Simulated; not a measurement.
# In2O6B2, PBE: a self-consistent calculation at fixed positions

Program: an electronic-structure code (development build), plane waves with its own PAW datasets. The cell is disordered. It was generated, and needn't be a real material.

## Input

Lengths are in Å, energies in eV and positions fractional. Keys for the starting density, mixing and convergence are left out.

```yaml
crystal:
  lattice:
    - [4.073234, -0.594941, -0.734197]
    - [-0.072255, 5.250587, -0.293688]
    - [0.826507, -0.68083, 5.136101]
  atoms:
    - { symbol: In, position: [0.887096, 0.758443, 0.928181] }
    - { symbol: In, position: [0.310507, 0.34913, 0.779748] }
    - { symbol: O, position: [0.394872, 0.281948, 0.275671] }
    - { symbol: O, position: [0.13093, 0.737575, 0.499119] }
    - { symbol: O, position: [0.432938, 9.5e-05, 0.997769] }
    - { symbol: O, position: [0.020629, 0.053695, 0.343356] }
    - { symbol: O, position: [0.764028, 0.461206, 0.509185] }
    - { symbol: O, position: [0.771339, 0.139842, 0.638718] }
    - { symbol: B, position: [0.91133, 0.334154, 0.14918] }
    - { symbol: B, position: [0.611258, 0.785443, 0.421962] }
kpoints:
  mp_grid: { grid: [4, 4, 4], shift: [0.5, 0.5, 0.5] }
magnetization:
  spin_polarized: false
scf:
  occupations: { method: fermi_dirac }
  lower_state_search: "off"
hamiltonian:
  pseudopotentials: { kind: paw }
  xc: pbe
basis:
  ecutwfc: 420
```

## Result

- Free energy: -14888.3073 eV per cell, -1488.8307 eV per atom (its zero depends on the PAW datasets)
- Energy extrapolated to zero smearing: -14888.2199 eV per cell
- Valence electrons: 68
- k-points at the start of the run: 32
- Spin: not polarised

Electrons near each atom are the smooth valence density's integral over a sphere (radii in Å: In 1.40, O 0.95, B 1.15). The spheres may overlap, only waves up to 11 Å⁻¹ are summed, and the values aren't ionic charges.

| Atom | Electrons |
|---|---|
| In 1 | 11.30 |
| In 2 | 11.29 |
| O 3 | 5.34 |
| O 4 | 5.39 |
| O 5 | 5.41 |
| O 6 | 5.38 |
| O 7 | 5.44 |
| O 8 | 5.43 |
| B 9 | 2.12 |
| B 10 | 2.06 |

Long-wave Fourier components of the smooth valence density, as the integral over the cell of the density times exp(-iG·r), in electrons:

| h k l | d, Å | Re | Im |
|---|---|---|---|
| 0 0 1 | 5.153 | -1.92 | 6.71 |
| 0 1 0 | 5.110 | 1.07 | -4.87 |
| 1 0 0 | 4.135 | 4.70 | -0.06 |
| 0 1 -1 | 4.027 | 4.47 | 10.1 |
| 1 -1 0 | 3.476 | 8.53 | -10.0 |
| 0 1 1 | 3.328 | 3.86 | -0.16 |
| 1 0 -1 | 3.270 | -2.54 | -1.64 |
| 1 0 1 | 3.182 | -4.55 | -2.57 |
| 1 -1 1 | 3.033 | 2.11 | -1.33 |
| 1 1 0 | 3.004 | -4.18 | 11.8 |
| 1 1 -1 | 2.757 | -6.63 | 7.97 |
| 1 -1 -1 | 2.751 | 7.18 | -2.37 |
| 0 0 2 | 2.576 | 3.97 | 8.04 |
| 0 2 0 | 2.555 | -7.25 | 4.39 |

This state isn't known to be the ground state.
